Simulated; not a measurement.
# BiAgCs2Br6, r2SCAN: a self-consistent calculation at fixed positions

Program: an electronic-structure code (development build), plane waves with its own PAW datasets. The cell is a known structure type with other elements put in, at an estimated volume, with no exact symmetry. It was generated, and needn't be a real material.

## Input

Lengths are in Å, energies in eV and positions fractional. Keys for the starting density, mixing and convergence are left out.

```yaml
crystal:
  lattice:
    - [-0.02822286, 5.58213569, 5.59728743]
    - [5.5724347, -0.01465235, 5.58371692]
    - [5.5610704, 5.55720088, -0.00328904]
  atoms:
    - { symbol: Bi, position: [0.967038, 0.00425, 0.026216] }
    - { symbol: Ag, position: [0.508887, 0.494643, 0.488041] }
    - { symbol: Cs, position: [0.256517, 0.253652, 0.225915] }
    - { symbol: Cs, position: [0.747083, 0.747454, 0.727834] }
    - { symbol: Br, position: [0.245724, 0.763886, 0.244463] }
    - { symbol: Br, position: [0.269343, 0.742522, 0.7619] }
    - { symbol: Br, position: [0.717747, 0.239006, 0.765331] }
    - { symbol: Br, position: [0.74696, 0.254823, 0.229389] }
    - { symbol: Br, position: [0.249512, 0.24462, 0.739309] }
    - { symbol: Br, position: [0.759732, 0.73809, 0.243834] }
kpoints:
  mp_grid: { grid: [3, 3, 3], shift: [0.5, 0.0, 0.0] }
magnetization:
  spin_polarized: false
scf:
  occupations: { method: gaussian, width: 0.2313 }
  lower_state_search: "off"
hamiltonian:
  pseudopotentials: { kind: paw }
  xc: r2scan
basis:
  ecutwfc: 500
```

## Result

- Free energy: -48156.4979 eV per cell, -4815.6498 eV per atom (its zero depends on the PAW datasets)
- Energy extrapolated to zero smearing: -48156.4979 eV per cell
- Valence electrons: 94
- k-points at the start of the run: 14
- Spin: not polarised

Electrons near each atom are the smooth valence density's integral over a sphere (radii in Å: Bi 1.40, Ag 1.40, Cs 1.40, Br 1.40). The spheres may overlap, only waves up to 11 Å⁻¹ are summed, and the values aren't ionic charges.

| Atom | Electrons |
|---|---|
| Bi 1 | 12.70 |
| Ag 2 | 17.90 |
| Cs 3 | 6.67 |
| Cs 4 | 6.67 |
| Br 5 | 6.12 |
| Br 6 | 6.10 |
| Br 7 | 6.13 |
| Br 8 | 6.20 |
| Br 9 | 6.10 |
| Br 10 | 6.16 |

Long-wave Fourier components of the smooth valence density, as its integral over the cell times exp(-iG·r), in electrons:

| h k l | d, Å | Re | Im |
|---|---|---|---|
| 1 0 0 | 6.473 | -6.73 | 3.25 |
| 0 1 0 | 6.452 | -4.64 | -0.90 |
| 0 0 1 | 6.434 | -2.86 | -3.11 |
| 1 1 1 | 6.429 | -3.32 | -0.67 |
| 1 1 0 | 5.592 | 26.6 | 2.34 |
| 0 1 1 | 5.581 | 26.8 | -1.87 |
| 1 0 1 | 5.577 | 27.0 | -1.78 |
| 1 -1 0 | 3.959 | 25.0 | -0.36 |
| 1 0 -1 | 3.956 | 24.2 | 2.81 |
| 2 1 1 | 3.952 | 25.0 | 0.65 |
| 0 1 -1 | 3.945 | 25.0 | -0.96 |
| 1 2 1 | 3.944 | 25.0 | 1.81 |
| 1 1 2 | 3.931 | 24.7 | 3.56 |
| 2 1 0 | 3.377 | -7.67 | 4.07 |

This state isn't known to be the ground state.
